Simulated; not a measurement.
# Ba2YO6Re, r2SCAN +U: a self-consistent calculation at fixed positions

Program: an electronic-structure code (development build), plane waves with its own PAW datasets. The cell is strained, with displaced atoms. It was generated, and needn't be a real material.

## Input

Lengths are in Å, energies in eV and positions fractional. Keys for the starting density, mixing and convergence are left out.

```yaml
crystal:
  lattice:
    - [0.010681, 4.175422, 4.168564]
    - [4.119336, 0.004069, 4.175176]
    - [4.153764, 4.216461, -0.030359]
  atoms:
    - { symbol: Ba, position: [0.229026, 0.266115, 0.246638] }
    - { symbol: Ba, position: [0.745535, 0.753077, 0.751703] }
    - { symbol: "Y", position: [0.493502, 0.508049, 0.477287] }
    - { symbol: O, position: [0.734592, 0.249653, 0.271918] }
    - { symbol: O, position: [0.238651, 0.740765, 0.25353] }
    - { symbol: O, position: [0.257032, 0.729186, 0.766239] }
    - { symbol: O, position: [0.759101, 0.250675, 0.733987] }
    - { symbol: O, position: [0.250937, 0.235022, 0.766008] }
    - { symbol: O, position: [0.742193, 0.764222, 0.226699] }
    - { symbol: Re, position: [0.98812, 0.02053, 0.987676], spin: 2.0 }
kpoints:
  mp_grid: { grid: [4, 4, 4], shift: [0.5, 0.0, 0.0] }
magnetization:
  spin_polarized: true
scf:
  occupations: { method: fermi_dirac }
hamiltonian:
  pseudopotentials: { kind: paw }
  xc: r2scan
  hubbard:
    projectors: all-electron-ortho-atomic
    sites: [{ species: Re, l: d, u_eff: 3.8 }]
    double_counting: amf
basis:
  ecutwfc: 500
```

## Result

- Free energy: -30093.0808 eV per cell, -3009.3081 eV per atom (its zero depends on the PAW datasets)
- Energy extrapolated to zero smearing: -30093.0796 eV per cell
- Valence electrons: 82
- k-points at the start of the run: 32
- Spin: collinear, with every site's spin moment under 0.01 μB

Electrons near each atom are the smooth valence density's integral over a sphere (radii in Å: Ba 1.40, Y 1.40, O 0.95, Re 1.40). The spheres may overlap, only waves up to 11 Å⁻¹ are summed, and the values aren't ionic charges.

| Atom | Electrons |
|---|---|
| Ba 1 | 7.37 |
| Ba 2 | 7.37 |
| Y 3 | 9.82 |
| O 4 | 5.80 |
| O 5 | 5.75 |
| O 6 | 5.71 |
| O 7 | 5.72 |
| O 8 | 5.74 |
| O 9 | 5.72 |
| Re 10 | 13.53 |

Eigenvalues of the Hubbard occupation matrices (spin up; spin down):

- Re 10 5d: 0.25 0.32 0.41 0.42 0.99; 0.25 0.32 0.41 0.42 0.99

Long-wave Fourier components of the smooth valence density, as its integral over the cell times exp(-iG·r), in electrons:

| h k l | d, Å | Re | Im |
|---|---|---|---|
| 0 0 1 | 4.856 | 4.16 | -0.25 |
| 1 1 1 | 4.810 | 2.73 | -0.76 |
| 0 1 0 | 4.803 | 2.76 | -0.98 |
| 1 0 0 | 4.793 | 3.64 | 0.52 |
| 1 0 1 | 4.194 | 17.0 | 0.96 |
| 1 1 0 | 4.187 | 17.3 | 0.24 |
| 0 1 1 | 4.131 | 17.1 | 2.25 |
| 0 1 -1 | 2.976 | 10.7 | -1.14 |
| 1 1 2 | 2.959 | 10.5 | 3.39 |
| 2 1 1 | 2.950 | 10.7 | 1.03 |
| 1 0 -1 | 2.949 | 10.7 | -1.66 |
| 1 2 1 | 2.932 | 10.5 | -0.54 |
| 1 -1 0 | 2.927 | 10.2 | 3.69 |
| 1 0 2 | 2.540 | 4.88 | 0.24 |

This state isn't known to be the ground state.
